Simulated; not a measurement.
# Tm2NdSi2, PBE: a self-consistent calculation at fixed positions

Program: an electronic-structure code (development build), plane waves with its own PAW datasets. The cell is a known structure type with other elements put in, at an estimated volume. It was generated, and needn't be a real material.

## Input

Lengths are in Å, energies in eV and positions fractional. Keys for the starting density, mixing and convergence are left out.

```yaml
crystal:
  lattice:
    - [0.0, 4.56945556, 0.0]
    - [4.56945556, 0.0, 0.0]
    - [2.28472829, 2.28472829, -5.26639775]
  atoms:
    - { symbol: Tm, position: [0.75, 0.25, 0.5] }
    - { symbol: Tm, position: [0.25, 0.75, 0.5] }
    - { symbol: Nd, position: [0.0, 0.0, 0.0] }
    - { symbol: Si, position: [0.375, 0.375, 0.25] }
    - { symbol: Si, position: [0.625, 0.625, 0.75] }
kpoints:
  mp_grid: { grid: [4, 4, 4], shift: [0.0, 0.0, 0.5] }
magnetization:
  spin_polarized: true
scf:
  occupations: { method: gaussian, width: 0.0222 }
hamiltonian:
  pseudopotentials: { kind: paw }
  xc: pbe
basis:
  ecutwfc: 420
```

## Result

- Free energy: -34426.0176 eV per cell, -6885.2035 eV per atom (its zero depends on the PAW datasets)
- Energy extrapolated to zero smearing: -34426.0152 eV per cell
- Valence electrons: 68
- k-points at the start of the run: 32 (the crystal's symmetry wasn't imposed)
- Spin: collinear
- Total spin moment of the cell: about -0.7 μB

Electrons near each atom are the smooth valence density's integral over a sphere (radii in Å: Tm 1.40, Nd 1.40, Si 1.40). The spheres may overlap, only waves up to 11 Å⁻¹ are summed, and the values aren't ionic charges. The spin moments are the program's own, from other spheres that don't overlap.

| Atom | Electrons | Spin moment, μB |
|---|---|---|
| Tm 1 | 21.21 | 1.40 |
| Tm 2 | 21.21 | 1.40 |
| Nd 3 | 11.49 | -3.40 |
| Si 4 | 3.55 | 0.07 |
| Si 5 | 3.55 | 0.07 |

Long-wave Fourier components of the smooth valence density, as its integral over the cell times exp(-iG·r), in electrons:

| h k l | d, Å | Re | Im |
|---|---|---|---|
| 0 0 1 | 5.266 | -29.3 | 0.00 |
| 0 1 1 | 4.192 | 6.05 | 0.00 |
| 1 0 1 | 4.192 | 6.05 | 0.00 |
| 0 1 0 | 4.192 | 6.05 | 0.00 |
| 1 0 0 | 4.192 | 6.05 | 0.00 |
| 1 -1 0 | 3.231 | -22.9 | 0.00 |
| 1 1 1 | 3.231 | -22.9 | 0.00 |
| 0 1 2 | 2.784 | 7.29 | 0.00 |
| 1 0 2 | 2.784 | 7.30 | 0.00 |
| 0 1 -1 | 2.784 | 7.29 | 0.00 |
| 1 0 -1 | 2.784 | 7.30 | 0.00 |
| 1 1 2 | 2.754 | 35.6 | 0.00 |
| 1 -1 1 | 2.754 | 35.6 | 0.00 |
| 1 -1 -1 | 2.754 | 35.6 | 0.00 |

This state isn't known to be the ground state. An open f shell has many self-consistent states, and a run often ends in a higher one.
